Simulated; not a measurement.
# Ge2Y2Hf2, PBE: a self-consistent calculation at fixed positions

Program: an electronic-structure code (development build), plane waves with its own PAW datasets. The cell is a known structure type with other elements put in, then strained and with its atoms displaced. It was generated, and needn't be a real material.

## Input

Lengths are in Å, energies in eV and positions fractional. Keys for the starting density, mixing and convergence are left out.

```yaml
crystal:
  lattice:
    - [4.151438, 0.009113, 0.00829]
    - [0.009113, 4.121441, 0.062606]
    - [0.015604, 0.117837, 7.51248]
  atoms:
    - { symbol: Ge, position: [0.225206, 0.260426, 0.272571] }
    - { symbol: Ge, position: [0.739742, 0.752816, 0.742274] }
    - { symbol: "Y", position: [0.262042, 0.249207, 0.67221] }
    - { symbol: "Y", position: [0.732785, 0.732929, 0.328543] }
    - { symbol: Hf, position: [0.756169, 0.227242, 0.015419] }
    - { symbol: Hf, position: [0.244762, 0.776335, 0.004982] }
kpoints:
  mp_grid: { grid: [4, 5, 3], shift: [0.0, 0.0, 0.0] }
magnetization:
  spin_polarized: false
scf:
  occupations: { method: fermi_dirac }
  lower_state_search: "off"
hamiltonian:
  pseudopotentials: { kind: paw }
  xc: pbe
basis:
  ecutwfc: 420
```

## Result

- Free energy: -47733.2487 eV per cell, -7955.5414 eV per atom (its zero depends on the PAW datasets)
- Energy extrapolated to zero smearing: -47733.1750 eV per cell
- Valence electrons: 102
- k-points at the start of the run: 31
- Spin: not polarised

Electrons near each atom are the smooth valence density's integral over a sphere (radii in Å: Ge 1.40, Y 1.40, Hf 1.40). The spheres may overlap, only waves up to 11 Å⁻¹ are summed, and the values aren't ionic charges.

| Atom | Electrons |
|---|---|
| Ge 1 | 13.22 |
| Ge 2 | 13.16 |
| Y 3 | 8.94 |
| Y 4 | 9.00 |
| Hf 5 | 24.22 |
| Hf 6 | 24.21 |

Long-wave Fourier components of the smooth valence density, as its integral over the cell times exp(-iG·r), in electrons:

| h k l | d, Å | Re | Im |
|---|---|---|---|
| 0 0 1 | 7.510 | 36.7 | -2.96 |
| 1 0 0 | 4.151 | 1.21 | 0.10 |
| 0 1 0 | 4.120 | 5.11 | -0.07 |
| 0 0 2 | 3.755 | 10.5 | -3.02 |
| 0 1 1 | 3.660 | -4.91 | 2.16 |
| 1 0 1 | 3.639 | -6.92 | -1.40 |
| 1 0 -1 | 3.627 | 10.4 | 3.14 |
| 0 1 -1 | 3.566 | 17.6 | -0.16 |
| 1 1 0 | 2.931 | 4.67 | -2.53 |
| 1 -1 0 | 2.918 | -4.41 | 2.23 |
| 0 1 2 | 2.819 | -0.74 | -1.37 |
| 1 0 2 | 2.790 | -1.30 | -0.50 |
| 1 0 -2 | 2.779 | 3.03 | -0.82 |
| 1 1 1 | 2.753 | 37.0 | -2.29 |

This state isn't known to be the ground state.
